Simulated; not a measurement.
# GdBi, PBE: a self-consistent calculation at fixed positions

Program: an electronic-structure code (development build), plane waves with its own PAW datasets. The cell is a known structure type with other elements put in, then strained and with its atoms displaced. It was generated, and needn't be a real material.

## Input

Lengths are in Å, energies in eV and positions fractional. Keys for the starting density, mixing and convergence are left out.

```yaml
crystal:
  lattice:
    - [3.857246, -0.031187, -0.024379]
    - [-0.031187, 3.916426, -0.003216]
    - [-0.024379, -0.003216, 3.916516]
  atoms:
    - { symbol: Gd, position: [0.980976, 0.006217, 0.006622] }
    - { symbol: Bi, position: [0.559675, 0.623891, 0.425992] }
kpoints:
  mp_grid: { grid: [5, 5, 5], shift: [0.5, 0.5, 0.0] }
magnetization:
  spin_polarized: false
scf:
  occupations: { method: fermi_dirac }
  lower_state_search: "off"
hamiltonian:
  pseudopotentials: { kind: paw }
  xc: pbe
basis:
  ecutwfc: 420
```

## Result

- Free energy: -21722.6716 eV per cell, -10861.3358 eV per atom (its zero depends on the PAW datasets)
- Energy extrapolated to zero smearing: -21722.2509 eV per cell
- Valence electrons: 33
- k-points at the start of the run: 63
- Spin: not polarised

Electrons near each atom are the smooth valence density's integral over a sphere (radii in Å: Gd 1.40, Bi 1.40). The spheres may overlap, only waves up to 11 Å⁻¹ are summed, and the values aren't ionic charges.

| Atom | Electrons |
|---|---|
| Gd 1 | 15.94 |
| Bi 2 | 13.06 |

Long-wave Fourier components of the smooth valence density, as its integral over the cell times exp(-iG·r), in electrons:

| h k l | d, Å | Re | Im |
|---|---|---|---|
| 0 0 1 | 3.916 | 3.68 | -5.12 |
| 0 1 0 | 3.916 | 5.53 | 6.68 |
| 1 0 0 | 3.857 | 3.21 | 5.22 |
| 0 1 -1 | 2.772 | 12.1 | -6.74 |
| 1 -1 0 | 2.770 | 16.4 | 4.38 |
| 0 1 1 | 2.767 | 16.6 | -3.01 |
| 1 0 -1 | 2.765 | 14.4 | -3.74 |
| 1 0 1 | 2.731 | 16.7 | 1.39 |
| 1 1 0 | 2.726 | 12.5 | -5.62 |
| 1 -1 -1 | 2.270 | 2.44 | 1.91 |
| 1 -1 1 | 2.253 | 4.43 | -3.11 |
| 1 1 -1 | 2.248 | 8.12 | 6.15 |
| 1 1 1 | 2.227 | 3.78 | 3.59 |
| 0 0 2 | 1.958 | 8.85 | 2.74 |

This state isn't known to be the ground state.
